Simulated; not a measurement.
# Sb2Au, r2SCAN: a self-consistent calculation at fixed positions

Program: an electronic-structure code (development build), plane waves with its own PAW datasets. The cell is a crystal's, with a point defect. It was generated, and needn't be a real material.

## Input

Lengths are in Å, energies in eV and positions fractional. Keys for the starting density, mixing and convergence are left out.

```yaml
crystal:
  lattice:
    - [-0.02513, 3.278126, 3.230154]
    - [3.27365, -0.021569, 3.226593]
    - [3.256939, 3.257853, -0.004858]
  atoms:
    - { symbol: Sb, position: [0.021673, 0.995114, 0.023182] }
    - { symbol: Au, position: [0.198063, 0.336213, 0.177594] }
    - { symbol: Sb, position: [0.8032, 0.754215, 0.682487] }
kpoints:
  mp_grid: { grid: [5, 5, 5], shift: [0.5, 0.0, 0.0] }
magnetization:
  spin_polarized: false
scf:
  occupations: { method: fermi_dirac }
  lower_state_search: "off"
hamiltonian:
  pseudopotentials: { kind: paw }
  xc: r2scan
basis:
  ecutwfc: 500
```

## Result

- Free energy: -26158.9479 eV per cell, -8719.6493 eV per atom (its zero depends on the PAW datasets)
- Energy extrapolated to zero smearing: -26158.9137 eV per cell
- Valence electrons: 49
- k-points at the start of the run: 63
- Spin: not polarised

Electrons near each atom are the smooth valence density's integral over a sphere (radii in Å: Sb 1.40, Au 1.40). The spheres may overlap, only waves up to 11 Å⁻¹ are summed, and the values aren't ionic charges.

| Atom | Electrons |
|---|---|
| Sb 1 | 13.48 |
| Au 2 | 18.05 |
| Sb 3 | 13.27 |

Long-wave Fourier components of the smooth valence density, as its integral over the cell times exp(-iG·r), in electrons:

| h k l | d, Å | Re | Im |
|---|---|---|---|
| 1 0 0 | 3.785 | 18.2 | -4.69 |
| 0 1 0 | 3.780 | 3.57 | -1.14 |
| 0 0 1 | 3.755 | 12.1 | -4.42 |
| 1 1 1 | 3.747 | 7.45 | 0.47 |
| 1 0 1 | 3.279 | -9.28 | -12.4 |
| 0 1 1 | 3.278 | -11.9 | -3.67 |
| 1 1 0 | 3.231 | -11.6 | 5.00 |
| 1 -1 0 | 2.333 | 19.3 | 3.56 |
| 1 0 -1 | 2.304 | 20.6 | -5.78 |
| 1 1 2 | 2.303 | 19.1 | 6.19 |
| 0 1 -1 | 2.302 | 17.7 | -9.13 |
| 2 1 1 | 2.301 | 20.4 | 0.29 |
| 1 2 1 | 2.298 | 21.9 | -3.86 |
| 1 -1 -1 | 1.982 | -0.92 | 1.96 |

This state isn't known to be the ground state.
